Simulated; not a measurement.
# Mn10Ir10, PBE: a self-consistent calculation at fixed positions

Program: an electronic-structure code (development build), plane waves with its own PAW datasets. The cell is a slab in vacuum. It was generated, and needn't be a real material.

## Input

Lengths are in Å, energies in eV and positions fractional. Keys for the starting density, mixing and convergence are left out.

```yaml
crystal:
  lattice:
    - [3.63158, 0.0, 0.0]
    - [0.223476, 3.971761, 0.0]
    - [0.0, 0.0, 28.375664]
  atoms:
    - { symbol: Mn, position: [0.476028, 0.026364, 0.11016] }
    - { symbol: Mn, position: [0.354852, 0.872213, 0.235561] }
    - { symbol: Mn, position: [0.266053, 0.869724, 0.376901] }
    - { symbol: Mn, position: [0.225404, 0.828915, 0.501336] }
    - { symbol: Mn, position: [0.182743, 0.827813, 0.637435] }
    - { symbol: Mn, position: [0.50576, 0.453737, 0.034051] }
    - { symbol: Mn, position: [0.490326, 0.489867, 0.180365] }
    - { symbol: Mn, position: [0.275284, 0.449941, 0.304539] }
    - { symbol: Mn, position: [0.261386, 0.329237, 0.448337] }
    - { symbol: Mn, position: [0.221418, 0.363564, 0.576956] }
    - { symbol: Ir, position: [0.98506, 0.985417, 0.036882] }
    - { symbol: Ir, position: [0.909299, 0.932937, 0.169836] }
    - { symbol: Ir, position: [0.849305, 0.879874, 0.30723] }
    - { symbol: Ir, position: [0.798921, 0.862629, 0.440665] }
    - { symbol: Ir, position: [0.747876, 0.858102, 0.5756] }
    - { symbol: Ir, position: [0.92271, 0.395939, 0.101152] }
    - { symbol: Ir, position: [0.910825, 0.445984, 0.243206] }
    - { symbol: Ir, position: [0.79174, 0.379326, 0.371143] }
    - { symbol: Ir, position: [0.701174, 0.424962, 0.506466] }
    - { symbol: Ir, position: [0.730018, 0.339646, 0.644054] }
kpoints:
  mp_grid: { grid: [5, 5, 1], shift: [0.5, 0.0, 0.0] }
magnetization:
  spin_polarized: false
scf:
  occupations: { method: fermi_dirac }
  lower_state_search: "off"
hamiltonian:
  pseudopotentials: { kind: paw }
  xc: pbe
basis:
  ecutwfc: 420
```

## Result

- Free energy: -158331.1633 eV per cell, -7916.5582 eV per atom (its zero depends on the PAW datasets)
- Energy extrapolated to zero smearing: -158330.5911 eV per cell
- Valence electrons: 320
- k-points at the start of the run: 13
- Spin: not polarised

Electrons near each atom are the smooth valence density's integral over a sphere (radii in Å: Mn 1.40, Ir 1.40). The spheres may overlap, only waves up to 11 Å⁻¹ are summed, and the values aren't ionic charges.

| Atom | Electrons |
|---|---|
| Mn 1 | 15.11 |
| Mn 2 | 15.07 |
| Mn 3 | 14.82 |
| Mn 4 | 15.17 |
| Mn 5 | 14.64 |
| Mn 6 | 14.44 |
| Mn 7 | 15.07 |
| Mn 8 | 15.32 |
| Mn 9 | 14.99 |
| Mn 10 | 14.73 |
| Ir 11 | 15.88 |
| Ir 12 | 16.19 |
| Ir 13 | 16.23 |
| Ir 14 | 16.23 |
| Ir 15 | 16.08 |
| Ir 16 | 16.22 |
| Ir 17 | 16.40 |
| Ir 18 | 16.02 |
| Ir 19 | 16.27 |
| Ir 20 | 15.81 |

Long-wave Fourier components of the smooth valence density, as its integral over the cell times exp(-iG·r), in electrons:

| h k l | d, Å | Re | Im |
|---|---|---|---|
| 0 0 1 | 28.376 | -70.7 | -110 |
| 0 0 2 | 14.188 | 29.1 | -59.3 |
| 0 0 3 | 9.459 | 1.52 | 2.06 |
| 0 0 4 | 7.094 | -15.4 | -21.5 |
| 0 0 5 | 5.675 | 10.6 | -32.8 |
| 0 0 6 | 4.729 | 5.64 | 5.43 |
| 0 0 7 | 4.054 | -16.9 | -24.0 |
| 0 1 0 | 3.972 | -8.36 | 6.49 |
| 0 1 1 | 3.933 | 14.0 | -11.1 |
| 0 1 -1 | 3.933 | 0.74 | -16.6 |
| 0 1 2 | 3.825 | -3.70 | -11.5 |
| 0 1 -2 | 3.825 | 12.5 | -7.33 |
| 0 1 3 | 3.662 | -18.8 | -17.3 |
| 0 1 -3 | 3.662 | 14.5 | 8.47 |

This state isn't known to be the ground state.
